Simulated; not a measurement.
# Ba6Sn2O2, a composed functional: a self-consistent calculation at fixed positions

Program: an electronic-structure code (development build), plane waves with its own PAW datasets. The cell is a known structure type with other elements put in, at an estimated volume, with no exact symmetry. It was generated, and needn't be a real material. It carries a charge of +2 e.

## Input

Lengths are in Å, energies in eV and positions fractional. Keys for the starting density, mixing and convergence are left out.

```yaml
crystal:
  lattice:
    - [-0.01685541, 7.84488223, 0.01416439]
    - [7.86486088, -0.01685541, -0.00929919]
    - [3.93057916, 3.90399638, -5.55431704]
  atoms:
    - { symbol: Ba, position: [0.254558, 0.219568, 0.512509] }
    - { symbol: Ba, position: [0.741398, 0.760885, 0.508135] }
    - { symbol: Ba, position: [0.279894, 0.267027, 0.966975] }
    - { symbol: Ba, position: [0.252989, 0.737319, 0.007182] }
    - { symbol: Ba, position: [0.734897, 0.735898, 0.032359] }
    - { symbol: Ba, position: [0.768491, 0.268681, 0.969473] }
    - { symbol: Sn, position: [0.238188, 0.750278, 0.494135] }
    - { symbol: Sn, position: [0.748788, 0.260163, 0.494076] }
    - { symbol: O, position: [0.996617, 0.00323, 0.992699] }
    - { symbol: O, position: [0.515191, 0.530347, 0.979608] }
kpoints:
  mp_grid: { grid: [3, 3, 3], shift: [0.0, 0.0, 0.5] }
magnetization:
  spin_polarized: false
scf:
  occupations: { method: fermi_dirac }
  lower_state_search: "off"
hamiltonian:
  pseudopotentials: { kind: paw }
  xc: { exchange: r2scan, correlation: pbesol }
total_charge: 2
basis:
  ecutwfc: 500
```

## Result

- Free energy: -49110.3237 eV per cell, -4911.0324 eV per atom (its zero depends on the PAW datasets)
- Energy extrapolated to zero smearing: -49110.1786 eV per cell
- Valence electrons: 98
- k-points at the start of the run: 14
- Spin: not polarised

Electrons near each atom are the smooth valence density's integral over a sphere (radii in Å: Ba 1.40, Sn 1.40, O 0.95). The spheres may overlap, only waves up to 11 Å⁻¹ are summed, and the values aren't ionic charges.

| Atom | Electrons |
|---|---|
| Ba 1 | 7.31 |
| Ba 2 | 7.32 |
| Ba 3 | 7.31 |
| Ba 4 | 7.32 |
| Ba 5 | 7.33 |
| Ba 6 | 7.31 |
| Sn 7 | 12.11 |
| Sn 8 | 12.11 |
| O 9 | 5.60 |
| O 10 | 5.63 |

Long-wave Fourier components of the smooth valence density, as the integral over the cell of the density times exp(-iG·r), in electrons:

| h k l | d, Å | Re | Im |
|---|---|---|---|
| 0 1 1 | 6.427 | 0.97 | 0.55 |
| 1 0 0 | 6.420 | -1.13 | 0.79 |
| 0 1 0 | 6.413 | -1.66 | 1.22 |
| 1 0 1 | 6.398 | -0.08 | 0.05 |
| 1 -1 0 | 5.566 | 1.38 | -1.46 |
| 0 0 1 | 5.557 | 1.13 | 2.06 |
| 1 1 1 | 5.542 | 1.52 | -1.03 |
| 1 -1 -1 | 3.941 | 20.5 | 1.23 |
| 0 2 1 | 3.932 | 20.2 | -1.53 |
| 1 1 0 | 3.926 | 20.6 | -2.40 |
| 1 -1 1 | 3.924 | 20.6 | 4.40 |
| 2 0 1 | 3.922 | 20.5 | 3.65 |
| 1 1 2 | 3.922 | 20.6 | 3.65 |
| 1 -2 -1 | 3.361 | -1.30 | -0.72 |

This state isn't known to be the ground state.
